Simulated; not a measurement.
# SO4Zn, B3LYP: a self-consistent calculation at fixed positions

Program: an electronic-structure code (development build), plane waves with its own PAW datasets. The cell is strained, with displaced atoms. It was generated, and needn't be a real material.

## Input

Lengths are in Å, energies in eV and positions fractional. Keys for the starting density, mixing and convergence are left out.

```yaml
crystal:
  lattice:
    - [-0.094613, 3.774468, 3.607936]
    - [3.57448, 0.046914, 3.466409]
    - [3.753324, 3.811784, -0.131929]
  atoms:
    - { symbol: S, position: [0.983008, 0.012119, 0.991909] }
    - { symbol: O, position: [0.884663, 0.866647, 0.888292] }
    - { symbol: O, position: [0.883338, 0.866655, 0.367465] }
    - { symbol: O, position: [0.379234, 0.865935, 0.883791] }
    - { symbol: O, position: [0.870834, 0.353251, 0.885477] }
    - { symbol: Zn, position: [0.75374, 0.748551, 0.739885] }
kpoints:
  mp_grid: { grid: [3, 3, 3], shift: [0, 0, 0] }
magnetization:
  spin_polarized: false
scf:
  occupations: { method: gaussian, width: 0.0839 }
hamiltonian:
  pseudopotentials: { kind: paw }
  xc: b3lyp
basis:
  ecutwfc: 420
```

## Result

The hybrid ran on the mesh above. Its free energy and density were then corrected to a 4×5×4 mesh, by adding the change that a BLYP run showed between the two meshes.

- Free energy: -6504.7931 eV per cell, -1084.1322 eV per atom (its zero depends on the PAW datasets)
- Valence electrons: 42
- k-points at the start of the run: 14
- Spin: not polarised

Electrons near each atom are the smooth valence density's integral over a sphere (radii in Å: S 1.32, O 0.95, Zn 1.40). The spheres may overlap, only waves up to 11 Å⁻¹ are summed, and the values aren't ionic charges.

| Atom | Electrons |
|---|---|
| S 1 | 8.94 |
| O 2 | 6.13 |
| O 3 | 5.93 |
| O 4 | 5.88 |
| O 5 | 6.23 |
| Zn 6 | 14.89 |

Long-wave Fourier components of the smooth valence density, as its integral over the cell times exp(-iG·r), in electrons:

| h k l | d, Å | Re | Im |
|---|---|---|---|
| 0 0 1 | 4.398 | 11.3 | 16.4 |
| 1 0 0 | 4.342 | 11.3 | 17.3 |
| 1 1 1 | 4.188 | 12.1 | -16.0 |
| 0 1 0 | 4.119 | 10.6 | 16.9 |
| 1 0 1 | 3.769 | -5.78 | -0.06 |
| 0 1 1 | 3.703 | -5.19 | -0.67 |
| 1 1 0 | 3.596 | -5.23 | 0.28 |
| 1 0 -1 | 2.682 | 9.56 | 0.18 |
| 1 1 2 | 2.672 | 9.51 | 1.28 |
| 1 -1 0 | 2.612 | 9.27 | 0.00 |
| 2 1 1 | 2.607 | 9.32 | 1.85 |
| 0 1 -1 | 2.597 | 9.26 | -0.52 |
| 1 2 1 | 2.488 | 8.94 | 0.18 |
| 0 1 2 | 2.292 | -2.79 | -1.92 |

This state isn't known to be the ground state.
